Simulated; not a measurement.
# Cu2CdGeS4, a composed functional: a self-consistent calculation at fixed positions

Program: an electronic-structure code (development build), plane waves with its own PAW datasets. The cell is a known structure type with other elements put in, at an estimated volume. It was generated, and needn't be a real material.

## Input

Lengths are in Å, energies in eV and positions fractional. Keys for the starting density, mixing and convergence are left out.

```yaml
crystal:
  lattice:
    - [0.0, 5.55254, 0.0]
    - [5.55254, 0.0, 0.0]
    - [2.77627, 2.77627, -5.479549]
  atoms:
    - { symbol: Cu, position: [0.75, 0.25, 0.5] }
    - { symbol: Cu, position: [0.25, 0.75, 0.5] }
    - { symbol: Cd, position: [0.0, 0.0, 0.0] }
    - { symbol: Ge, position: [0.5, 0.5, 0.0] }
    - { symbol: S, position: [0.1345, 0.1345, 0.249] }
    - { symbol: S, position: [0.8655, 0.3835, 0.751] }
    - { symbol: S, position: [0.6165, 0.6165, 0.249] }
    - { symbol: S, position: [0.3835, 0.8655, 0.751] }
kpoints:
  mp_grid: { grid: [2, 2, 2], shift: [0, 0, 0] }
magnetization:
  spin_polarized: false
scf:
  occupations: { method: fermi_dirac }
hamiltonian:
  pseudopotentials: { kind: paw }
  xc:
    exchange: pbe
    correlation: pbe
    exx: { coeff: 0.383, omega: 0.125 }
basis:
  ecutwfc: 420
```

## Result

The hybrid ran on the mesh above. Its free energy and density were then corrected to a 4×4×4 mesh, by adding the change that a PBE run showed between the two meshes.

- Free energy: -29419.6186 eV per cell, -3677.4523 eV per atom (its zero depends on the PAW datasets)
- Valence electrons: 96
- k-points at the start of the run: 4
- Spin: not polarised

Electrons near each atom are the smooth valence density's integral over a sphere (radii in Å: Cu 1.40, Cd 1.40, Ge 1.40, S 1.32). The spheres may overlap, only waves up to 11 Å⁻¹ are summed, and the values aren't ionic charges.

| Atom | Electrons |
|---|---|
| Cu 1 | 18.54 |
| Cu 2 | 18.54 |
| Cd 3 | 18.87 |
| Ge 4 | 12.90 |
| S 5 | 5.42 |
| S 6 | 5.42 |
| S 7 | 5.42 |
| S 8 | 5.42 |

Long-wave Fourier components of the smooth valence density, as the integral over the cell of the density times exp(-iG·r), in electrons:

| h k l | d, Å | Re | Im |
|---|---|---|---|
| 0 0 1 | 5.479 | -5.17 | 0.00 |
| 0 1 0 | 4.953 | 4.45 | 0.00 |
| 0 1 1 | 4.953 | 4.45 | 0.00 |
| 1 0 0 | 4.953 | 4.45 | 0.00 |
| 1 0 1 | 4.953 | 4.45 | 0.00 |
| 1 1 1 | 3.926 | -6.08 | 0.00 |
| 1 -1 0 | 3.926 | -6.08 | 0.00 |
| 1 1 0 | 3.192 | 53.9 | -11.6 |
| 1 1 2 | 3.192 | 53.9 | 11.6 |
| 1 -1 1 | 3.192 | 53.9 | -11.6 |
| 1 -1 -1 | 3.192 | 53.9 | 11.6 |
| 0 1 2 | 3.052 | 4.55 | 0.00 |
| 0 1 -1 | 3.052 | 4.55 | 0.00 |
| 1 0 2 | 3.052 | 4.55 | 0.00 |

This state isn't known to be the ground state.
